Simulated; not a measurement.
# LaGa6, a composed functional: a self-consistent calculation at fixed positions

Program: an electronic-structure code (development build), plane waves with its own PAW datasets. The cell is a known structure type with other elements put in, at an estimated volume. It was generated, and needn't be a real material.

## Input

Lengths are in Å, energies in eV and positions fractional. Keys for the starting density, mixing and convergence are left out.

```yaml
crystal:
  lattice:
    - [5.247434, 0.0, 0.0]
    - [0.0, 5.247434, 0.0]
    - [0.0, 0.0, 5.247434]
  atoms:
    - { symbol: La, position: [0.0, 0.0, 0.0] }
    - { symbol: Ga, position: [0.5, 0.5, 0.2021] }
    - { symbol: Ga, position: [0.5, 0.5, 0.7979] }
    - { symbol: Ga, position: [0.2021, 0.5, 0.5] }
    - { symbol: Ga, position: [0.7979, 0.5, 0.5] }
    - { symbol: Ga, position: [0.5, 0.2021, 0.5] }
    - { symbol: Ga, position: [0.5, 0.7979, 0.5] }
kpoints:
  mp_grid: { grid: [2, 2, 2], shift: [0, 0, 0] }
magnetization:
  spin_polarized: false
scf:
  occupations: { method: methfessel_paxton, width: 0.0493 }
hamiltonian:
  pseudopotentials: { kind: paw }
  xc: { exchange: pbe, correlation: pbe, exx: { coeff: 0.386 } }
basis:
  ecutwfc: 420
```

## Result

The hybrid ran on the mesh above. Its free energy and density were then corrected to a 4×4×4 mesh, by adding the change that a PBE run showed between the two meshes.

- Free energy: -28951.6848 eV per cell, -4135.9550 eV per atom (its zero depends on the PAW datasets)
- Valence electrons: 89
- k-points at the start of the run: 4
- Spin: not polarised

Electrons near each atom are the smooth valence density's integral over a sphere (radii in Å: La 1.40, Ga 1.40). The spheres may overlap, only waves up to 11 Å⁻¹ are summed, and the values aren't ionic charges.

| Atom | Electrons |
|---|---|
| La 1 | 7.94 |
| Ga 2 | 13.11 |
| Ga 3 | 13.11 |
| Ga 4 | 13.11 |
| Ga 5 | 13.11 |
| Ga 6 | 13.11 |
| Ga 7 | 13.11 |

Long-wave Fourier components of the smooth valence density, as its integral over the cell times exp(-iG·r), in electrons:

| h k l | d, Å | Re | Im |
|---|---|---|---|
| 0 0 1 | 5.247 | -31.4 | 0.00 |
| 0 1 0 | 5.247 | -31.4 | 0.00 |
| 1 0 0 | 5.247 | -31.4 | 0.00 |
| 0 1 1 | 3.711 | 13.4 | 0.00 |
| 0 1 -1 | 3.711 | 13.4 | 0.00 |
| 1 0 1 | 3.711 | 13.4 | 0.00 |
| 1 0 -1 | 3.711 | 13.4 | 0.00 |
| 1 1 0 | 3.711 | 13.4 | 0.00 |
| 1 -1 0 | 3.711 | 13.4 | 0.00 |
| 1 1 1 | 3.030 | 20.2 | 0.00 |
| 1 1 -1 | 3.030 | 20.2 | 0.00 |
| 1 -1 1 | 3.030 | 20.2 | 0.00 |
| 1 -1 -1 | 3.030 | 20.2 | 0.00 |
| 0 0 2 | 2.624 | 22.9 | 0.00 |

This state isn't known to be the ground state.
